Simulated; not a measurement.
# F3SrHf, LDA: a self-consistent calculation at fixed positions

Program: an electronic-structure code (development build), plane waves with its own PAW datasets. The cell is a known structure type with other elements put in, then strained and with its atoms displaced. It was generated, and needn't be a real material.

## Input

Lengths are in Å, energies in eV and positions fractional. Keys for the starting density, mixing and convergence are left out.

```yaml
crystal:
  lattice:
    - [4.340963, -0.050929, 0.058262]
    - [-0.050929, 4.107141, 0.028384]
    - [0.058262, 0.028384, 4.281461]
  atoms:
    - { symbol: F, position: [0.485209, 0.010252, 0.041599] }
    - { symbol: F, position: [0.991504, 0.517493, 0.99389] }
    - { symbol: F, position: [0.995977, 0.986938, 0.538249] }
    - { symbol: Sr, position: [0.494716, 0.524481, 0.506243] }
    - { symbol: Hf, position: [0.972764, 0.001483, 0.003291] }
kpoints:
  mp_grid: { grid: [4, 5, 4], shift: [0.5, 0.5, 0.5] }
magnetization:
  spin_polarized: false
scf:
  occupations: { method: cold, width: 0.1714 }
  lower_state_search: "off"
hamiltonian:
  pseudopotentials: { kind: paw }
  xc: lda
basis:
  ecutwfc: 420
```

## Result

- Free energy: -21304.8045 eV per cell, -4260.9609 eV per atom (its zero depends on the PAW datasets)
- Energy extrapolated to zero smearing: -21304.7973 eV per cell
- Valence electrons: 57
- k-points at the start of the run: 40
- Spin: not polarised

Electrons near each atom are the smooth valence density's integral over a sphere (radii in Å: F 0.96, Sr 1.40, Hf 1.40). The spheres may overlap, only waves up to 11 Å⁻¹ are summed, and the values aren't ionic charges.

| Atom | Electrons |
|---|---|
| F 1 | 6.71 |
| F 2 | 6.77 |
| F 3 | 6.74 |
| Sr 4 | 8.07 |
| Hf 5 | 24.52 |

Long-wave Fourier components of the smooth valence density, as its integral over the cell times exp(-iG·r), in electrons:

| h k l | d, Å | Re | Im |
|---|---|---|---|
| 1 0 0 | 4.339 | 20.3 | 3.28 |
| 0 0 1 | 4.280 | 20.5 | -0.07 |
| 0 1 0 | 4.106 | 20.5 | 1.53 |
| 1 0 1 | 3.089 | 17.1 | 5.23 |
| 1 -1 0 | 3.019 | 16.6 | 1.98 |
| 1 0 -1 | 3.006 | 16.8 | 0.43 |
| 0 1 1 | 2.984 | 16.3 | -1.87 |
| 1 1 0 | 2.947 | 16.0 | 2.96 |
| 0 1 -1 | 2.942 | 16.5 | -0.19 |
| 1 -1 1 | 2.477 | -2.60 | 2.84 |
| 1 1 1 | 2.460 | -2.73 | 4.52 |
| 1 -1 -1 | 2.457 | -2.44 | -1.20 |
| 1 1 -1 | 2.395 | -2.50 | 0.44 |
| 2 0 0 | 2.169 | 28.1 | 6.12 |

This state isn't known to be the ground state.
